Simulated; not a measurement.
# Pt3O3Sn2Li2Mg2Pd2, PBE: a self-consistent calculation at fixed positions

Program: an electronic-structure code (development build), plane waves with its own PAW datasets. The cell is a stack of two films. It was generated, and needn't be a real material.

## Input

Lengths are in Å, energies in eV and positions fractional. Keys for the starting density, mixing and convergence are left out.

```yaml
crystal:
  lattice:
    - [4.214573, -0.003623, -0.022161]
    - [2.110423, -3.618644, 0.007677]
    - [-0.090131, -0.088091, 16.981884]
  atoms:
    - { symbol: Pt, position: [0.267396, 0.788331, 0.035733] }
    - { symbol: Pt, position: [0.590664, 0.134856, 0.175875] }
    - { symbol: Pt, position: [0.922855, 0.461734, 0.318778] }
    - { symbol: O, position: [0.931151, 0.455184, 0.107027] }
    - { symbol: O, position: [0.264646, 0.78707, 0.249272] }
    - { symbol: O, position: [0.587381, 0.157153, 0.388686] }
    - { symbol: Sn, position: [0.431476, 0.074114, 0.544205] }
    - { symbol: Sn, position: [0.097548, 0.724381, 0.816919] }
    - { symbol: Li, position: [0.759068, 0.404564, 0.475587] }
    - { symbol: Li, position: [0.425839, 0.077882, 0.747333] }
    - { symbol: Mg, position: [0.750453, 0.405931, 0.681349] }
    - { symbol: Mg, position: [0.431014, 0.068709, 0.954334] }
    - { symbol: Pd, position: [0.109782, 0.725234, 0.611827] }
    - { symbol: Pd, position: [0.75785, 0.407375, 0.88701] }
kpoints:
  mp_grid: { grid: [5, 5, 1], shift: [0.0, 0.5, 0.5] }
magnetization:
  spin_polarized: false
scf:
  occupations: { method: fermi_dirac }
  lower_state_search: "off"
hamiltonian:
  pseudopotentials: { kind: paw }
  xc: pbe
basis:
  ecutwfc: 420
```

## Result

- Free energy: -69510.0817 eV per cell, -4965.0058 eV per atom (its zero depends on the PAW datasets)
- Energy extrapolated to zero smearing: -69509.8931 eV per cell
- Valence electrons: 162
- k-points at the start of the run: 13
- Spin: not polarised

Electrons near each atom are the smooth valence density's integral over a sphere (radii in Å: Pt 1.40, O 0.95, Sn 1.40, Li 1.40, Mg 1.40, Pd 1.40). The spheres may overlap, only waves up to 11 Å⁻¹ are summed, and the values aren't ionic charges.

| Atom | Electrons |
|---|---|
| Pt 1 | 16.72 |
| Pt 2 | 16.27 |
| Pt 3 | 16.27 |
| O 4 | 5.24 |
| O 5 | 5.23 |
| O 6 | 5.30 |
| Sn 7 | 12.28 |
| Sn 8 | 12.32 |
| Li 9 | 2.80 |
| Li 10 | 2.90 |
| Mg 11 | 9.02 |
| Mg 12 | 9.53 |
| Pd 13 | 17.39 |
| Pd 14 | 17.34 |

Long-wave Fourier components of the smooth valence density, as its integral over the cell times exp(-iG·r), in electrons:

| h k l | d, Å | Re | Im |
|---|---|---|---|
| 0 0 1 | 16.980 | 12.6 | 4.13 |
| 0 0 2 | 8.490 | 0.10 | -6.41 |
| 0 0 3 | 5.660 | 5.01 | 25.6 |
| 0 0 4 | 4.245 | -19.6 | -14.8 |
| 1 1 0 | 3.644 | 5.18 | 0.58 |
| 1 0 0 | 3.639 | 0.35 | 0.75 |
| 0 1 0 | 3.617 | -7.20 | 0.55 |
| 1 0 -1 | 3.568 | -11.4 | -10.2 |
| 1 1 -1 | 3.566 | 12.2 | -26.0 |
| 1 1 1 | 3.560 | 12.1 | 3.28 |
| 1 0 1 | 3.547 | -2.23 | 5.60 |
| 0 1 1 | 3.545 | -10.8 | -3.14 |
| 0 1 -1 | 3.530 | 13.9 | 9.45 |
| 0 0 5 | 3.396 | 3.83 | 0.53 |

This state isn't known to be the ground state.
